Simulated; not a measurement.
# BaH2, a composed functional: a self-consistent calculation at fixed positions

Program: an electronic-structure code (development build), plane waves with its own PAW datasets. The cell is a known structure type with other elements put in, then strained and with its atoms displaced. It was generated, and needn't be a real material.

## Input

Lengths are in Å, energies in eV and positions fractional. Keys for the starting density, mixing and convergence are left out.

```yaml
crystal:
  lattice:
    - [0.045216, 2.723148, 2.806426]
    - [2.795868, 0.119121, 2.732521]
    - [2.787862, 2.641237, 0.127127]
  atoms:
    - { symbol: Ba, position: [0.015347, 0.96178, 0.033763] }
    - { symbol: H, position: [0.184191, 0.195999, 0.327968] }
    - { symbol: H, position: [0.765399, 0.808809, 0.71819] }
kpoints:
  mp_grid: { grid: [6, 6, 6], shift: [0.0, 0.5, 0.5] }
magnetization:
  spin_polarized: false
scf:
  occupations: { method: fermi_dirac, width: 0.0283 }
  lower_state_search: "off"
hamiltonian:
  pseudopotentials: { kind: paw }
  xc: { exchange: r2scan, correlation: pbesol }
basis:
  ecutwfc: 500
```

## Result

- Free energy: -6006.7789 eV per cell, -2002.2596 eV per atom (its zero depends on the PAW datasets)
- Energy extrapolated to zero smearing: -6006.7789 eV per cell
- Valence electrons: 12
- k-points at the start of the run: 108
- Spin: not polarised

Electrons near each atom are the smooth valence density's integral over a sphere (radii in Å: Ba 1.40, H 0.66). The spheres may overlap, only waves up to 11 Å⁻¹ are summed, and the values aren't ionic charges.

| Atom | Electrons |
|---|---|
| Ba 1 | 7.60 |
| H 2 | 0.76 |
| H 3 | 0.76 |

Long-wave Fourier components of the smooth valence density, as its integral over the cell times exp(-iG·r), in electrons:

| h k l | d, Å | Re | Im |
|---|---|---|---|
| 1 1 1 | 3.228 | 3.50 | -0.27 |
| 1 0 0 | 3.159 | 4.29 | -0.29 |
| 0 1 0 | 3.038 | 4.15 | 0.84 |
| 0 0 1 | 3.027 | 2.99 | -0.68 |
| 0 1 1 | 2.769 | 1.25 | 0.38 |
| 1 1 0 | 2.700 | 1.33 | 0.20 |
| 1 0 1 | 2.617 | 0.84 | -0.81 |
| 2 1 1 | 1.954 | 1.77 | 0.00 |
| 1 2 1 | 1.951 | 1.71 | 0.14 |
| 1 0 -1 | 1.915 | 1.57 | 0.35 |
| 1 1 2 | 1.914 | 1.75 | -0.36 |
| 1 -1 0 | 1.890 | 1.57 | -0.05 |
| 0 1 -1 | 1.812 | 1.13 | 0.30 |
| 1 2 2 | 1.684 | 0.34 | -0.08 |

This state isn't known to be the ground state.
